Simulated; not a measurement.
# AuLaSn, LDA: a self-consistent calculation at fixed positions

Program: an electronic-structure code (development build), plane waves with its own PAW datasets. The cell is a known structure type with other elements put in, then strained and with its atoms displaced. It was generated, and needn't be a real material.

## Input

Lengths are in Å, energies in eV and positions fractional. Keys for the starting density, mixing and convergence are left out.

```yaml
crystal:
  lattice:
    - [0.038248, 3.415557, 3.43079]
    - [3.480556, 0.053213, 3.415825]
    - [3.547134, 3.467169, -0.013364]
  atoms:
    - { symbol: Au, position: [0.279924, 0.196776, 0.289003] }
    - { symbol: La, position: [0.56971, 0.505131, 0.418499] }
    - { symbol: Sn, position: [0.089519, 0.925729, 0.974326] }
kpoints:
  mp_grid: { grid: [5, 5, 5], shift: [0.5, 0.0, 0.5] }
magnetization:
  spin_polarized: false
scf:
  occupations: { method: methfessel_paxton, width: 0.0473 }
  lower_state_search: "off"
hamiltonian:
  pseudopotentials: { kind: paw }
  xc: lda
basis:
  ecutwfc: 420
```

## Result

- Free energy: -24822.6345 eV per cell, -8274.2115 eV per atom (its zero depends on the PAW datasets)
- Energy extrapolated to zero smearing: -24822.6345 eV per cell
- Valence electrons: 44
- k-points at the start of the run: 63
- Spin: not polarised

Electrons near each atom are the smooth valence density's integral over a sphere (radii in Å: Au 1.40, La 1.40, Sn 1.40). The spheres may overlap, only waves up to 11 Å⁻¹ are summed, and the values aren't ionic charges.

| Atom | Electrons |
|---|---|
| Au 1 | 18.04 |
| La 2 | 8.32 |
| Sn 3 | 12.34 |

Long-wave Fourier components of the smooth valence density, as the integral over the cell of the density times exp(-iG·r), in electrons:

| h k l | d, Å | Re | Im |
|---|---|---|---|
| 0 0 1 | 4.029 | 1.24 | -15.3 |
| 1 1 1 | 4.009 | 5.51 | 14.7 |
| 1 0 0 | 3.950 | 0.47 | -16.8 |
| 0 1 0 | 3.927 | 7.78 | -8.73 |
| 0 1 1 | 3.493 | -1.19 | 6.57 |
| 1 1 0 | 3.430 | 0.54 | -5.00 |
| 1 0 1 | 3.414 | 1.40 | 2.27 |
| 1 1 2 | 2.479 | 17.9 | -0.29 |
| 1 0 -1 | 2.458 | 16.0 | -6.02 |
| 1 2 1 | 2.438 | 17.4 | 5.57 |
| 2 1 1 | 2.420 | 17.0 | -6.70 |
| 0 1 -1 | 2.419 | 16.2 | 5.75 |
| 1 -1 0 | 2.405 | 13.6 | -11.1 |
| 0 1 2 | 2.121 | 4.25 | 10.0 |

This state isn't known to be the ground state.
